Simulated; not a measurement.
# Ti3Pd5, a composed functional: a self-consistent calculation at fixed positions

Program: an electronic-structure code (development build), plane waves with its own PAW datasets. The cell is strained, with displaced atoms. It was generated, and needn't be a real material.

## Input

Lengths are in Å, energies in eV and positions fractional. Keys for the starting density, mixing and convergence are left out.

```yaml
crystal:
  lattice:
    - [3.44309, 0.010409, -0.019354]
    - [0.010409, 3.334163, 0.056616]
    - [-0.067832, 0.198425, 11.541012]
  atoms:
    - { symbol: Ti, position: [0.51611, 0.524224, 0.106734] }
    - { symbol: Ti, position: [0.562612, 0.512402, 0.88827] }
    - { symbol: Pd, position: [0.05156, 0.028002, 0.229281] }
    - { symbol: Pd, position: [0.94513, 0.998954, 0.759508] }
    - { symbol: Pd, position: [0.041862, 0.02169, 0.014729] }
    - { symbol: Pd, position: [0.540008, 0.413807, 0.375079] }
    - { symbol: Pd, position: [0.531844, 0.445454, 0.619632] }
    - { symbol: Ti, position: [0.045358, 0.050361, 0.490735] }
kpoints:
  mp_grid: { grid: [4, 4, 1], shift: [0, 0, 0] }
magnetization:
  spin_polarized: false
scf:
  occupations: { method: fermi_dirac, width: 0.0101 }
hamiltonian:
  pseudopotentials: { kind: paw }
  xc:
    exchange: pbe
    correlation: pbe
    exx: [{ coeff: 0.332, omega: 0.559 }, { coeff: 0.032 }]
basis:
  ecutwfc: 420
```

## Result

The hybrid ran on the mesh above. Its free energy and density were then corrected to a 5×5×2 mesh, by adding the change that a PBE run showed between the two meshes.

- Free energy: -42381.0479 eV per cell, -5297.6310 eV per atom (its zero depends on the PAW datasets)
- Valence electrons: 126
- k-points at the start of the run: 10
- Spin: not polarised

Electrons near each atom are the smooth valence density's integral over a sphere (radii in Å: Ti 1.40, Pd 1.40). The spheres may overlap, only waves up to 11 Å⁻¹ are summed, and the values aren't ionic charges.

| Atom | Electrons |
|---|---|
| Ti 1 | 10.97 |
| Ti 2 | 10.79 |
| Pd 3 | 17.45 |
| Pd 4 | 17.35 |
| Pd 5 | 17.69 |
| Pd 6 | 17.41 |
| Pd 7 | 17.36 |
| Ti 8 | 10.74 |

Long-wave Fourier components of the smooth valence density, as its integral over the cell times exp(-iG·r), in electrons:

| h k l | d, Å | Re | Im |
|---|---|---|---|
| 0 0 1 | 11.535 | 1.89 | -2.30 |
| 0 0 2 | 5.768 | -0.34 | -3.82 |
| 0 0 3 | 3.845 | 7.44 | -5.55 |
| 1 0 0 | 3.443 | 3.91 | 4.34 |
| 0 1 0 | 3.333 | 6.69 | -15.3 |
| 1 0 -1 | 3.310 | 22.7 | -1.30 |
| 1 0 1 | 3.289 | 3.45 | -3.68 |
| 0 1 1 | 3.231 | 7.74 | 7.40 |
| 0 1 -1 | 3.173 | 15.3 | 11.2 |
| 1 0 -2 | 2.971 | -2.98 | -2.24 |
| 1 0 2 | 2.941 | -11.6 | -6.65 |
| 0 1 2 | 2.929 | -6.13 | -3.79 |
| 0 0 4 | 2.884 | 2.86 | -1.84 |
| 0 1 -2 | 2.844 | -9.89 | 0.16 |

This state isn't known to be the ground state.
